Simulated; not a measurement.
# MgBe2N2, a composed functional: a self-consistent calculation at fixed positions

Program: an electronic-structure code (development build), plane waves with its own PAW datasets. The cell is a crystal's, with a point defect. It was generated, and needn't be a real material.

## Input

Lengths are in Å, energies in eV and positions fractional. Keys for the starting density, mixing and convergence are left out.

```yaml
crystal:
  lattice:
    - [1.48619, 2.522775, 0.048921]
    - [-1.48364, 2.521302, -0.018446]
    - [0.115983, 0.030292, 5.118396]
  atoms:
    - { symbol: Mg, position: [0.033763, 0.982678, 0.987155] }
    - { symbol: Be, position: [0.325474, 0.322726, 0.292818] }
    - { symbol: "N", position: [0.592382, 0.632193, 0.717628] }
    - { symbol: "N", position: [0.282191, 0.421237, 0.635755] }
    - { symbol: Be, position: [0.705459, 0.633082, 0.395978] }
kpoints:
  mp_grid: { grid: [7, 7, 4], shift: [0.0, 0.0, 0.5] }
magnetization:
  spin_polarized: false
scf:
  occupations: { method: fermi_dirac }
  lower_state_search: "off"
hamiltonian:
  pseudopotentials: { kind: paw }
  xc: { exchange: r2scan, correlation: pbe }
basis:
  ecutwfc: 500
```

## Result

- Free energy: -2875.9031 eV per cell, -575.1806 eV per atom (its zero depends on the PAW datasets)
- Energy extrapolated to zero smearing: -2875.8803 eV per cell
- Valence electrons: 24
- k-points at the start of the run: 98
- Spin: not polarised

Electrons near each atom are the smooth valence density's integral over a sphere (radii in Å: Mg 1.40, Be 1.31, N 1.02). The spheres may overlap, only waves up to 11 Å⁻¹ are summed, and the values aren't ionic charges.

| Atom | Electrons |
|---|---|
| Mg 1 | 9.75 |
| Be 2 | 3.11 |
| N 3 | 5.35 |
| N 4 | 5.23 |
| Be 5 | 3.31 |

Long-wave Fourier components of the smooth valence density, as the integral over the cell of the density times exp(-iG·r), in electrons:

| h k l | d, Å | Re | Im |
|---|---|---|---|
| 0 0 1 | 5.114 | 3.50 | 5.96 |
| 1 0 0 | 2.558 | 3.15 | -2.61 |
| 0 0 2 | 2.557 | 3.01 | -2.42 |
| 0 1 0 | 2.557 | 1.70 | 1.42 |
| 1 1 0 | 2.522 | 5.59 | -0.94 |
| 1 0 1 | 2.330 | 7.45 | -2.01 |
| 0 1 -1 | 2.318 | 9.29 | 3.62 |
| 1 1 1 | 2.273 | 7.60 | -1.24 |
| 0 1 1 | 2.257 | 6.85 | -1.52 |
| 1 1 -1 | 2.251 | 5.83 | -2.13 |
| 1 0 -1 | 2.248 | 6.23 | 1.78 |
| 1 0 2 | 1.851 | 5.54 | -0.05 |
| 0 1 -2 | 1.839 | 7.00 | -3.21 |
| 1 1 2 | 1.806 | 6.17 | 2.27 |

This state isn't known to be the ground state.
